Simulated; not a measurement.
# Sb3Tm3HgAlAg2, PBE: a self-consistent calculation at fixed positions

Program: an electronic-structure code (development build), plane waves with its own PAW datasets. The cell is a stack of two films. It was generated, and needn't be a real material.

## Input

Lengths are in Å, energies in eV and positions fractional. Keys for the starting density, mixing and convergence are left out.

```yaml
crystal:
  lattice:
    - [4.643108, -0.304951, 0.15018]
    - [2.057458, 3.862728, -0.107859]
    - [0.497637, -0.700003, 15.595334]
  atoms:
    - { symbol: Sb, position: [0.231901, 0.653313, 0.153908] }
    - { symbol: Sb, position: [0.576093, 0.974963, 0.368307] }
    - { symbol: Sb, position: [0.853048, 0.326374, 0.589448] }
    - { symbol: Tm, position: [0.636147, 0.914214, 0.073893] }
    - { symbol: Tm, position: [0.894408, 0.334065, 0.282612] }
    - { symbol: Tm, position: [0.28375, 0.577362, 0.493746] }
    - { symbol: Hg, position: [0.543045, 0.385491, 0.714214] }
    - { symbol: Al, position: [0.317755, 0.021295, 0.867205] }
    - { symbol: Ag, position: [0.554436, 0.424907, 0.934162] }
    - { symbol: Ag, position: [0.96618, 0.701808, 0.794294] }
kpoints:
  mp_grid: { grid: [4, 5, 2], shift: [0.0, 0.5, 0.0] }
magnetization:
  spin_polarized: false
scf:
  occupations: { method: fermi_dirac }
  lower_state_search: "off"
hamiltonian:
  pseudopotentials: { kind: paw }
  xc: pbe
basis:
  ecutwfc: 420
```

## Result

- Free energy: -87721.1019 eV per cell, -8772.1102 eV per atom (its zero depends on the PAW datasets)
- Energy extrapolated to zero smearing: -87720.4882 eV per cell
- Valence electrons: 175
- k-points at the start of the run: 22
- Spin: not polarised

Electrons near each atom are the smooth valence density's integral over a sphere (radii in Å: Sb 1.40, Tm 1.40, Hg 1.40, Al 1.40, Ag 1.40). The spheres may overlap, only waves up to 11 Å⁻¹ are summed, and the values aren't ionic charges.

| Atom | Electrons |
|---|---|
| Sb 1 | 13.27 |
| Sb 2 | 13.28 |
| Sb 3 | 13.44 |
| Tm 4 | 20.86 |
| Tm 5 | 20.86 |
| Tm 6 | 20.83 |
| Hg 7 | 18.83 |
| Al 8 | 1.80 |
| Ag 9 | 18.02 |
| Ag 10 | 17.98 |

Long-wave Fourier components of the smooth valence density, as its integral over the cell times exp(-iG·r), in electrons:

| h k l | d, Å | Re | Im |
|---|---|---|---|
| 0 0 1 | 15.529 | -1.22 | -1.48 |
| 0 0 2 | 7.764 | -5.54 | -1.68 |
| 0 0 3 | 5.176 | -3.20 | -11.5 |
| 1 0 0 | 4.226 | -18.4 | 21.5 |
| 1 0 1 | 4.181 | -15.9 | 9.41 |
| 1 0 -1 | 3.983 | -12.1 | 19.4 |
| 0 1 0 | 3.978 | -37.9 | 0.52 |
| 0 1 -1 | 3.934 | 13.0 | 37.4 |
| 0 0 4 | 3.882 | 12.8 | -17.5 |
| 1 0 2 | 3.871 | -31.3 | -13.7 |
| 1 1 0 | 3.785 | 19.3 | 22.4 |
| 0 1 1 | 3.778 | 16.3 | -7.58 |
| 1 1 1 | 3.682 | -30.5 | 26.9 |
| 1 1 -1 | 3.672 | 7.88 | -11.3 |

This state isn't known to be the ground state.
